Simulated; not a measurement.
# NdRh2Ge2, PBE: a self-consistent calculation at fixed positions

Program: an electronic-structure code (development build), plane waves with its own PAW datasets. The cell is strained, with displaced atoms. It was generated, and needn't be a real material.

## Input

Lengths are in Å, energies in eV and positions fractional. Keys for the starting density, mixing and convergence are left out.

```yaml
crystal:
  lattice:
    - [-0.016171, 4.065674, -0.026524]
    - [4.124305, -0.016171, -0.047618]
    - [2.113478, 2.057844, -5.29805]
  atoms:
    - { symbol: Nd, position: [0.99896, 0.996189, 0.994525] }
    - { symbol: Rh, position: [0.769828, 0.252671, 0.486648] }
    - { symbol: Rh, position: [0.252779, 0.74236, 0.507053] }
    - { symbol: Ge, position: [0.39476, 0.371912, 0.257434] }
    - { symbol: Ge, position: [0.636531, 0.639338, 0.736179] }
kpoints:
  mp_grid: { grid: [5, 5, 4], shift: [0.5, 0.5, 0.0] }
magnetization:
  spin_polarized: false
scf:
  occupations: { method: fermi_dirac }
  lower_state_search: "off"
hamiltonian:
  pseudopotentials: { kind: paw }
  xc: pbe
basis:
  ecutwfc: 420
```

## Result

- Free energy: -28729.2533 eV per cell, -5745.8507 eV per atom (its zero depends on the PAW datasets)
- Energy extrapolated to zero smearing: -28728.9298 eV per cell
- Valence electrons: 76
- k-points at the start of the run: 51
- Spin: not polarised

Electrons near each atom are the smooth valence density's integral over a sphere (radii in Å: Nd 1.40, Rh 1.40, Ge 1.40). The spheres may overlap, only waves up to 11 Å⁻¹ are summed, and the values aren't ionic charges.

| Atom | Electrons |
|---|---|
| Nd 1 | 11.57 |
| Rh 2 | 16.54 |
| Rh 3 | 16.53 |
| Ge 4 | 13.48 |
| Ge 5 | 13.49 |

Long-wave Fourier components of the smooth valence density, as its integral over the cell times exp(-iG·r), in electrons:

| h k l | d, Å | Re | Im |
|---|---|---|---|
| 0 0 1 | 5.260 | -20.0 | -0.24 |
| 0 1 1 | 3.869 | -7.60 | 0.71 |
| 0 1 0 | 3.809 | -6.92 | 0.71 |
| 1 0 1 | 3.809 | -5.16 | 1.43 |
| 1 0 0 | 3.776 | -5.94 | 1.52 |
| 1 -1 0 | 2.907 | 4.30 | 0.51 |
| 1 1 1 | 2.883 | 4.17 | -1.01 |
| 0 1 2 | 2.702 | 21.3 | 0.70 |
| 1 0 2 | 2.672 | 18.7 | -0.38 |
| 0 1 -1 | 2.642 | 21.4 | -0.84 |
| 1 0 -1 | 2.638 | 16.2 | -1.49 |
| 0 0 2 | 2.630 | 6.29 | 0.40 |
| 1 1 2 | 2.556 | 21.7 | 0.40 |
| 1 -1 -1 | 2.551 | 23.5 | -2.23 |

This state isn't known to be the ground state.
